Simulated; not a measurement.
# Ho2Si2H8, r2SCAN: a self-consistent calculation at fixed positions

Program: an electronic-structure code (development build), plane waves with its own PAW datasets. The cell is a known structure type with other elements put in, then strained and with its atoms displaced. It was generated, and needn't be a real material.

## Input

Lengths are in Å, energies in eV and positions fractional. Keys for the starting density, mixing and convergence are left out.

```yaml
crystal:
  lattice:
    - [2.536701, 4.35235, 0.000452]
    - [-2.537058, 4.352556, -0.026459]
    - [0.043807, -0.024442, 8.267488]
  atoms:
    - { symbol: Ho, position: [0.330485, 0.332165, 0.001305] }
    - { symbol: Ho, position: [0.669921, 0.663958, 0.498647] }
    - { symbol: Si, position: [0.334185, 0.335525, 0.574206] }
    - { symbol: Si, position: [0.666621, 0.670788, 0.075298] }
    - { symbol: H, position: [0.334299, 0.336873, 0.414931] }
    - { symbol: H, position: [0.666159, 0.669105, 0.913293] }
    - { symbol: H, position: [0.203018, 0.201967, 0.62761] }
    - { symbol: H, position: [0.801471, 0.400497, 0.125689] }
    - { symbol: H, position: [0.589051, 0.209221, 0.625251] }
    - { symbol: H, position: [0.798605, 0.799418, 0.123306] }
    - { symbol: H, position: [0.195824, 0.601543, 0.625961] }
    - { symbol: H, position: [0.401056, 0.801407, 0.127731] }
kpoints:
  mp_grid: { grid: [4, 4, 2], shift: [0.5, 0.5, 0.5] }
magnetization:
  spin_polarized: false
scf:
  occupations: { method: gaussian, width: 0.0718 }
  lower_state_search: standard
hamiltonian:
  pseudopotentials: { kind: paw }
  xc: r2scan
basis:
  ecutwfc: 500
```

## Result

- Free energy: -24048.9072 eV per cell, -2004.0756 eV per atom (its zero depends on the PAW datasets)
- Energy extrapolated to zero smearing: -24048.8281 eV per cell
- Valence electrons: 58
- k-points at the start of the run: 16
- Spin: not polarised

Electrons near each atom are the smooth valence density's integral over a sphere (radii in Å: Ho 1.40, Si 1.40, H 0.66). The spheres may overlap, only waves up to 11 Å⁻¹ are summed, and the values aren't ionic charges.

| Atom | Electrons |
|---|---|
| Ho 1 | 18.93 |
| Ho 2 | 18.93 |
| Si 3 | 5.29 |
| Si 4 | 5.23 |
| H 5 | 0.83 |
| H 6 | 0.81 |
| H 7 | 0.89 |
| H 8 | 0.87 |
| H 9 | 0.92 |
| H 10 | 0.92 |
| H 11 | 0.89 |
| H 12 | 0.89 |

Long-wave Fourier components of the smooth valence density, as its integral over the cell times exp(-iG·r), in electrons:

| h k l | d, Å | Re | Im |
|---|---|---|---|
| 0 0 1 | 8.267 | -0.01 | -0.33 |
| 0 1 0 | 4.383 | -20.0 | -0.15 |
| 1 0 0 | 4.383 | -19.4 | -0.01 |
| 1 1 0 | 4.352 | -20.3 | -0.09 |
| 0 0 2 | 4.133 | 35.4 | -6.72 |
| 0 1 -1 | 3.892 | -1.85 | -21.6 |
| 1 0 1 | 3.882 | 2.34 | -21.7 |
| 1 0 -1 | 3.863 | -2.30 | -21.9 |
| 1 1 -1 | 3.861 | 1.90 | 21.1 |
| 0 1 1 | 3.853 | 2.75 | -21.3 |
| 1 1 1 | 3.842 | -2.69 | 21.4 |
| 0 1 -2 | 3.026 | -14.5 | -0.80 |
| 1 0 2 | 3.017 | -14.8 | 0.69 |
| 1 1 -2 | 3.006 | -15.5 | -0.74 |

This state isn't known to be the ground state.
